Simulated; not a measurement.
# Sn4Rh4, r2SCAN: a self-consistent calculation at fixed positions

Program: an electronic-structure code (development build), plane waves with its own PAW datasets. The cell is a known structure type with other elements put in, then strained and with its atoms displaced. It was generated, and needn't be a real material.

## Input

Lengths are in Å, energies in eV and positions fractional. Keys for the starting density, mixing and convergence are left out.

```yaml
crystal:
  lattice:
    - [6.131097, -0.102675, 0.102839]
    - [-0.061815, 3.718461, 0.014979]
    - [0.111322, 0.026932, 6.650449]
  atoms:
    - { symbol: Sn, position: [0.184814, 0.209233, 0.569516] }
    - { symbol: Sn, position: [0.299552, 0.738706, 0.070348] }
    - { symbol: Sn, position: [0.684468, 0.230902, 0.938013] }
    - { symbol: Sn, position: [0.809015, 0.729167, 0.408884] }
    - { symbol: Rh, position: [0.010572, 0.261238, 0.182668] }
    - { symbol: Rh, position: [0.499324, 0.750448, 0.689428] }
    - { symbol: Rh, position: [0.496972, 0.212734, 0.300936] }
    - { symbol: Rh, position: [0.011317, 0.754497, 0.820033] }
kpoints:
  mp_grid: { grid: [3, 5, 3], shift: [0.5, 0.5, 0.5] }
magnetization:
  spin_polarized: false
scf:
  occupations: { method: cold, width: 0.061 }
  lower_state_search: "off"
hamiltonian:
  pseudopotentials: { kind: paw }
  xc: r2scan
basis:
  ecutwfc: 500
```

## Result

- Free energy: -49818.5982 eV per cell, -6227.3248 eV per atom (its zero depends on the PAW datasets)
- Energy extrapolated to zero smearing: -49818.5971 eV per cell
- Valence electrons: 124
- k-points at the start of the run: 23
- Spin: not polarised

Electrons near each atom are the smooth valence density's integral over a sphere (radii in Å: Sn 1.40, Rh 1.40). The spheres may overlap, only waves up to 11 Å⁻¹ are summed, and the values aren't ionic charges.

| Atom | Electrons |
|---|---|
| Sn 1 | 12.39 |
| Sn 2 | 12.51 |
| Sn 3 | 12.37 |
| Sn 4 | 12.35 |
| Rh 5 | 16.42 |
| Rh 6 | 16.26 |
| Rh 7 | 16.37 |
| Rh 8 | 16.35 |

Long-wave Fourier components of the smooth valence density, as the integral over the cell of the density times exp(-iG·r), in electrons:

| h k l | d, Å | Re | Im |
|---|---|---|---|
| 0 0 1 | 6.647 | 3.33 | -2.45 |
| 1 0 0 | 6.126 | 0.57 | -2.69 |
| 1 0 1 | 4.582 | 8.30 | -0.67 |
| 1 0 -1 | 4.431 | 5.61 | 0.01 |
| 0 1 0 | 3.717 | 4.07 | 0.63 |
| 0 0 2 | 3.324 | -11.8 | -0.17 |
| 0 1 1 | 3.256 | -28.5 | 0.45 |
| 0 1 -1 | 3.232 | 25.0 | -1.10 |
| 1 -1 0 | 3.226 | -3.29 | -1.82 |
| 1 1 0 | 3.131 | -2.55 | -1.24 |
| 2 0 0 | 3.063 | 19.4 | -4.24 |
| 1 0 2 | 2.964 | -21.5 | 0.98 |
| 1 -1 1 | 2.914 | -27.0 | 3.37 |
| 1 -1 -1 | 2.891 | -25.1 | 0.29 |

This state isn't known to be the ground state.
